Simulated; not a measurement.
# Te4Ni6, revPBE: a self-consistent calculation at fixed positions

Program: an electronic-structure code (development build), plane waves with its own PAW datasets. The cell matches entry 1533591 of the Crystallography Open Database, at 0.991 times its volume per atom.

## Input

Lengths are in Å, energies in eV and positions fractional. Keys for the starting density, mixing and convergence are left out.

```yaml
crystal:
  lattice:
    - [7.51500233, 0.0, 0.0]
    - [0.0, 3.78172639, 0.0]
    - [-0.12277102, 0.0, 6.06831803]
  atoms:
    - { symbol: Te, position: [0.6212, 0.25, 0.7126] }
    - { symbol: Te, position: [0.3788, 0.75, 0.2874] }
    - { symbol: Ni, position: [0.633, 0.25, 0.298] }
    - { symbol: Ni, position: [0.367, 0.75, 0.702] }
    - { symbol: Te, position: [0.1181, 0.25, 0.7158] }
    - { symbol: Te, position: [0.8819, 0.75, 0.2842] }
    - { symbol: Ni, position: [0.873, 0.25, 0.992] }
    - { symbol: Ni, position: [0.127, 0.75, 0.008] }
    - { symbol: Ni, position: [0.373, 0.25, 0.007] }
    - { symbol: Ni, position: [0.627, 0.75, 0.993] }
kpoints:
  mp_grid: { grid: [3, 5, 3], shift: [0.5, 0.5, 0.0] }
magnetization:
  spin_polarized: false
scf:
  occupations: { method: fermi_dirac }
  lower_state_search: "off"
hamiltonian:
  pseudopotentials: { kind: paw }
  xc: revpbe
basis:
  ecutwfc: 420
```

## Result

- Free energy: -63006.3742 eV per cell, -6300.6374 eV per atom (its zero depends on the PAW datasets)
- Energy extrapolated to zero smearing: -63006.2334 eV per cell
- Valence electrons: 172
- k-points at the start of the run: 15
- Spin: not polarised

Electrons near each atom are the smooth valence density's integral over a sphere (radii in Å: Te 1.40, Ni 1.38). The spheres may overlap, only waves up to 11 Å⁻¹ are summed, and the values aren't ionic charges.

| Atom | Electrons |
|---|---|
| Te 1 | 14.31 |
| Te 2 | 14.31 |
| Ni 3 | 17.81 |
| Ni 4 | 17.81 |
| Te 5 | 14.24 |
| Te 6 | 14.24 |
| Ni 7 | 17.86 |
| Ni 8 | 17.86 |
| Ni 9 | 17.94 |
| Ni 10 | 17.94 |

Long-wave Fourier components of the smooth valence density, as its integral over the cell times exp(-iG·r), in electrons:

| h k l | d, Å | Re | Im |
|---|---|---|---|
| 1 0 0 | 7.513 | -22.5 | 0.00 |
| 0 0 1 | 6.068 | 44.5 | 0.00 |
| 1 0 -1 | 4.768 | -13.5 | 0.00 |
| 1 0 1 | 4.675 | 26.7 | 0.00 |
| 2 0 0 | 3.757 | -1.53 | 0.00 |
| 1 1 0 | 3.378 | 21.6 | 0.00 |
| 1 -1 0 | 3.378 | -21.6 | 0.00 |
| 2 0 -1 | 3.224 | -12.8 | 0.00 |
| 0 1 1 | 3.209 | 11.8 | 0.00 |
| 0 1 -1 | 3.209 | -11.8 | 0.00 |
| 2 0 1 | 3.166 | 10.1 | 0.00 |
| 0 0 2 | 3.034 | -1.94 | 0.00 |
| 1 1 -1 | 2.963 | -25.7 | 0.00 |
| 1 -1 -1 | 2.963 | 25.7 | 0.00 |

This state isn't known to be the ground state.
